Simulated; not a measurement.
# As3CuBa6, HSE06: a self-consistent calculation at fixed positions

Program: an electronic-structure code (development build), plane waves with its own PAW datasets. The system is an isolated atom, molecule or cluster in a periodic box.

## Input

Lengths are in Å, energies in eV and positions fractional. Keys for the starting density, mixing and convergence are left out.

```yaml
crystal:
  lattice:
    - [14.680615, 0.0, 0.0]
    - [0.0, 14.680615, 0.0]
    - [0.0, 0.0, 14.680615]
  atoms:
    - { symbol: As, position: [0.345695448, 0.410894322, 0.5] }
    - { symbol: Cu, position: [0.5, 0.5, 0.5], spin: 1 }
    - { symbol: As, position: [0.654304552, 0.410894322, 0.5] }
    - { symbol: Ba, position: [0.50001543, 0.321815371, 0.345923999] }
    - { symbol: Ba, position: [0.50001543, 0.321815371, 0.654076001] }
    - { symbol: As, position: [0.5, 0.678157903, 0.5] }
    - { symbol: Ba, position: [0.345710879, 0.589078951, 0.345923999] }
    - { symbol: Ba, position: [0.345710879, 0.589078951, 0.654076001] }
    - { symbol: Ba, position: [0.654319982, 0.589078951, 0.345923999] }
    - { symbol: Ba, position: [0.654319982, 0.589078951, 0.654076001] }
kpoints:
  mp_grid: { grid: [1, 1, 1], shift: [0, 0, 0] }
magnetization:
  spin_polarized: true
scf:
  occupations: { method: fermi_dirac }
hamiltonian:
  pseudopotentials: { kind: paw }
  xc: hse06
basis:
  ecutwfc: 420
```

## Result

- Free energy: -56922.7767 eV per cell, -5692.2777 eV per atom (its zero depends on the PAW datasets)
- Valence electrons: 124
- k-points at the start of the run: 1
- Spin: collinear, with every site's spin moment under 0.01 μB

Electrons near each atom are the smooth valence density's integral over a sphere (radii in Å: As 1.40, Cu 1.40, Ba 1.40). The spheres may overlap, only waves up to 11 Å⁻¹ are summed, and the values aren't ionic charges.

| Atom | Electrons |
|---|---|
| As 1 | 13.88 |
| Cu 2 | 18.42 |
| As 3 | 13.88 |
| Ba 4 | 7.29 |
| Ba 5 | 7.29 |
| As 6 | 13.87 |
| Ba 7 | 7.29 |
| Ba 8 | 7.29 |
| Ba 9 | 7.29 |
| Ba 10 | 7.29 |

Long-wave Fourier components of the smooth valence density, as its integral over the cell times exp(-iG·r), in electrons:

| h k l | d, Å | Re | Im |
|---|---|---|---|
| 0 0 1 | 14.681 | -95.7 | 0.00 |
| 0 1 0 | 14.681 | -90.7 | 0.39 |
| 1 0 0 | 14.681 | -90.7 | 0.01 |
| 0 1 1 | 10.381 | 71.3 | 0.88 |
| 0 1 -1 | 10.381 | 71.3 | 0.88 |
| 1 0 1 | 10.381 | 71.2 | 0.00 |
| 1 0 -1 | 10.381 | 71.2 | 0.00 |
| 1 1 0 | 10.381 | 64.1 | 0.42 |
| 1 -1 0 | 10.381 | 64.1 | -0.43 |
| 1 1 1 | 8.476 | -51.6 | 1.70 |
| 1 1 -1 | 8.476 | -51.6 | 1.70 |
| 1 -1 1 | 8.476 | -51.6 | -1.69 |
| 1 -1 -1 | 8.476 | -51.6 | -1.69 |
| 0 0 2 | 7.340 | 44.8 | 0.00 |

This state isn't known to be the ground state.
